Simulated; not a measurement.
# Ba2Cd2Sb2F2, PBE: a self-consistent calculation at fixed positions

Program: an electronic-structure code (development build), plane waves with its own PAW datasets. The cell is strained, with displaced atoms. It was generated, and needn't be a real material.

## Input

Lengths are in Å, energies in eV and positions fractional. Keys for the starting density, mixing and convergence are left out.

```yaml
crystal:
  lattice:
    - [4.639078, 0.013114, -0.003796]
    - [0.013114, 4.644925, -0.001605]
    - [-0.008074, -0.003415, 9.874675]
  atoms:
    - { symbol: Ba, position: [0.239477, 0.267735, 0.373143] }
    - { symbol: Ba, position: [0.76851, 0.786331, 0.612216] }
    - { symbol: Cd, position: [0.181233, 0.735212, 0.993698] }
    - { symbol: Cd, position: [0.717504, 0.228003, 0.030111] }
    - { symbol: Sb, position: [0.210303, 0.259229, 0.796124] }
    - { symbol: Sb, position: [0.682461, 0.732263, 0.173182] }
    - { symbol: F, position: [0.211615, 0.833722, 0.483456] }
    - { symbol: F, position: [0.785974, 0.204909, 0.48564] }
kpoints:
  mp_grid: { grid: [4, 4, 2], shift: [0.0, 0.0, 0.5] }
magnetization:
  spin_polarized: false
scf:
  occupations: { method: fermi_dirac }
  lower_state_search: "off"
hamiltonian:
  pseudopotentials: { kind: paw }
  xc: pbe
basis:
  ecutwfc: 420
```

## Result

- Free energy: -43001.2108 eV per cell, -5375.1513 eV per atom (its zero depends on the PAW datasets)
- Energy extrapolated to zero smearing: -43001.1999 eV per cell
- Valence electrons: 104
- k-points at the start of the run: 16
- Spin: not polarised

Electrons near each atom are the smooth valence density's integral over a sphere (radii in Å: Ba 1.40, Cd 1.40, Sb 1.40, F 0.96). The spheres may overlap, only waves up to 11 Å⁻¹ are summed, and the values aren't ionic charges.

| Atom | Electrons |
|---|---|
| Ba 1 | 7.43 |
| Ba 2 | 7.42 |
| Cd 3 | 18.69 |
| Cd 4 | 18.74 |
| Sb 5 | 13.10 |
| Sb 6 | 13.25 |
| F 7 | 6.74 |
| F 8 | 6.74 |

Long-wave Fourier components of the smooth valence density, as its integral over the cell times exp(-iG·r), in electrons:

| h k l | d, Å | Re | Im |
|---|---|---|---|
| 0 0 1 | 9.875 | 22.1 | -3.67 |
| 0 0 2 | 4.937 | 29.1 | -5.61 |
| 0 1 0 | 4.645 | 4.47 | -0.70 |
| 1 0 0 | 4.639 | 5.72 | 0.50 |
| 0 1 -1 | 4.204 | -15.3 | 1.90 |
| 0 1 1 | 4.202 | 4.25 | 3.45 |
| 1 0 -1 | 4.201 | -17.0 | -5.41 |
| 1 0 1 | 4.196 | 14.0 | 9.67 |
| 0 1 -2 | 3.384 | -8.76 | 4.61 |
| 1 0 -2 | 3.384 | -20.9 | -2.79 |
| 0 1 2 | 3.382 | 21.3 | 3.08 |
| 1 0 2 | 3.378 | 33.5 | 10.2 |
| 1 1 0 | 3.292 | 11.7 | 5.46 |
| 0 0 3 | 3.292 | 3.34 | -13.6 |

This state isn't known to be the ground state.
